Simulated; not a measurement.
# I4Br4S4, PBEsol with spin-orbit coupling: a self-consistent calculation at fixed positions

Program: an electronic-structure code (development build), plane waves with its own PAW datasets. The cell is a known structure type with other elements put in, then strained and with its atoms displaced. It was generated, and needn't be a real material.

## Input

Lengths are in Å, energies in eV and positions fractional. Keys for the starting density, mixing and convergence are left out.

```yaml
crystal:
  lattice:
    - [8.714172, 0.267022, -0.14474]
    - [0.316482, 10.424854, -0.156031]
    - [-0.069566, -0.063273, 4.165216]
  atoms:
    - { symbol: I, position: [0.118432, 0.133986, 0.247975] }
    - { symbol: I, position: [0.884617, 0.865979, 0.755524] }
    - { symbol: I, position: [0.622933, 0.365167, 0.246054] }
    - { symbol: I, position: [0.383189, 0.62851, 0.75527] }
    - { symbol: Br, position: [0.513106, 0.823981, 0.23889] }
    - { symbol: Br, position: [0.489621, 0.17978, 0.741946] }
    - { symbol: Br, position: [0.017875, 0.677526, 0.241927] }
    - { symbol: Br, position: [0.987532, 0.327739, 0.752633] }
    - { symbol: S, position: [0.837738, 0.045829, 0.261834] }
    - { symbol: S, position: [0.160066, 0.956194, 0.757682] }
    - { symbol: S, position: [0.340847, 0.451815, 0.249772] }
    - { symbol: S, position: [0.661594, 0.544914, 0.753242] }
kpoints:
  mp_grid: { grid: [2, 2, 4], shift: [0.0, 0.0, 0.5] }
magnetization:
  noncollinear: true
  spin_orbit: true
scf:
  occupations: { method: fermi_dirac }
hamiltonian:
  pseudopotentials: { kind: paw_fr }
  xc: pbesol
basis:
  ecutwfc: 420
```

## Result

- Free energy: -44221.5683 eV per cell, -3685.1307 eV per atom (its zero depends on the PAW datasets)
- Energy extrapolated to zero smearing: -44221.3515 eV per cell
- Valence electrons: 120
- k-points at the start of the run: 8
- Spin: spinor wavefunctions, with every site's spin moment under 0.01 μB

Electrons near each atom are the smooth valence density's integral over a sphere (radii in Å: I 1.40, Br 1.40, S 1.32). The spheres may overlap, only waves up to 11 Å⁻¹ are summed, and the values aren't ionic charges.

| Atom | Electrons |
|---|---|
| I 1 | 14.84 |
| I 2 | 14.84 |
| I 3 | 14.85 |
| I 4 | 14.86 |
| Br 5 | 5.90 |
| Br 6 | 5.91 |
| Br 7 | 5.92 |
| Br 8 | 5.91 |
| S 9 | 4.99 |
| S 10 | 5.01 |
| S 11 | 5.02 |
| S 12 | 5.03 |

Long-wave Fourier components of the smooth valence density, as its integral over the cell times exp(-iG·r), in electrons:

| h k l | d, Å | Re | Im |
|---|---|---|---|
| 0 1 0 | 10.407 | -0.49 | -0.58 |
| 1 0 0 | 8.699 | 0.27 | 0.20 |
| 1 1 0 | 6.881 | 29.6 | 0.29 |
| 1 -1 0 | 6.485 | 28.7 | -0.36 |
| 0 2 0 | 5.204 | -2.89 | 0.33 |
| 1 2 0 | 4.589 | -29.0 | -0.06 |
| 1 -2 0 | 4.352 | 27.9 | -1.03 |
| 2 0 0 | 4.349 | 15.6 | -0.58 |
| 0 0 1 | 4.162 | 1.68 | -0.03 |
| 2 1 0 | 4.102 | -29.6 | 0.63 |
| 2 -1 0 | 3.930 | 29.8 | -1.40 |
| 0 1 -1 | 3.903 | 24.4 | 1.55 |
| 0 1 1 | 3.827 | -24.9 | 0.41 |
| 1 0 -1 | 3.802 | -0.15 | -0.12 |

This state isn't known to be the ground state.
